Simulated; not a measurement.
# PtCs2Cl6I, r2SCANh: a self-consistent calculation at fixed positions

Program: an electronic-structure code (development build), plane waves with its own PAW datasets. The cell is a crystal's, with a point defect. It was generated, and needn't be a real material.

## Input

Lengths are in Å, energies in eV and positions fractional. Keys for the starting density, mixing and convergence are left out.

```yaml
crystal:
  lattice:
    - [-0.001915, 5.416318, 5.432643]
    - [5.54977, -0.073006, 5.503734]
    - [5.460341, 5.39798, 0.016423]
  atoms:
    - { symbol: Pt, position: [0.031352, 0.95993, 0.98631] }
    - { symbol: Cs, position: [0.238667, 0.238586, 0.257711] }
    - { symbol: Cs, position: [0.732689, 0.749272, 0.753776] }
    - { symbol: Cl, position: [0.793098, 0.209493, 0.203298] }
    - { symbol: Cl, position: [0.241712, 0.769493, 0.243288] }
    - { symbol: Cl, position: [0.212006, 0.779067, 0.746995] }
    - { symbol: Cl, position: [0.770637, 0.242577, 0.73164] }
    - { symbol: Cl, position: [0.256579, 0.217582, 0.76069] }
    - { symbol: Cl, position: [0.763709, 0.79969, 0.258812] }
    - { symbol: I, position: [0.534247, 0.501922, 0.412025] }
kpoints:
  mp_grid: { grid: [2, 2, 2], shift: [0, 0, 0] }
magnetization:
  spin_polarized: false
scf:
  occupations: { method: fermi_dirac, width: 0.0337 }
hamiltonian:
  pseudopotentials: { kind: paw }
  xc: r2scanh
basis:
  ecutwfc: 500
```

## Result

The hybrid ran on the mesh above. Its free energy and density were then corrected to a 3×3×3 mesh, by adding the change that an r2SCAN run showed between the two meshes.

- Free energy: -37946.4915 eV per cell, -3794.6491 eV per atom (its zero depends on the PAW datasets)
- Valence electrons: 95
- k-points at the start of the run: 8
- Spin: not polarised

Electrons near each atom are the smooth valence density's integral over a sphere (radii in Å: Pt 1.40, Cs 1.40, Cl 1.28, I 1.40). The spheres may overlap, only waves up to 11 Å⁻¹ are summed, and the values aren't ionic charges.

| Atom | Electrons |
|---|---|
| Pt 1 | 16.72 |
| Cs 2 | 6.66 |
| Cs 3 | 6.67 |
| Cl 4 | 6.17 |
| Cl 5 | 6.16 |
| Cl 6 | 6.24 |
| Cl 7 | 6.09 |
| Cl 8 | 6.13 |
| Cl 9 | 6.19 |
| I 10 | 14.93 |

Long-wave Fourier components of the smooth valence density, as its integral over the cell times exp(-iG·r), in electrons:

| h k l | d, Å | Re | Im |
|---|---|---|---|
| 0 1 0 | 6.406 | 7.75 | 3.89 |
| 1 0 0 | 6.296 | 5.23 | -0.04 |
| 1 1 1 | 6.293 | 5.67 | -2.80 |
| 0 0 1 | 6.268 | 4.25 | -5.96 |
| 0 1 1 | 5.505 | 25.9 | 9.38 |
| 1 1 0 | 5.459 | 28.5 | -3.27 |
| 1 0 1 | 5.443 | 27.4 | 2.03 |
| 1 2 1 | 3.907 | 25.1 | 9.53 |
| 1 -1 0 | 3.903 | 24.1 | -7.29 |
| 0 1 -1 | 3.874 | 22.8 | -3.73 |
| 1 0 -1 | 3.846 | 21.1 | -10.4 |
| 1 1 2 | 3.839 | 20.0 | 6.81 |
| 2 1 1 | 3.836 | 24.7 | 6.11 |
| 0 2 1 | 3.347 | 1.04 | -0.62 |

This state isn't known to be the ground state.
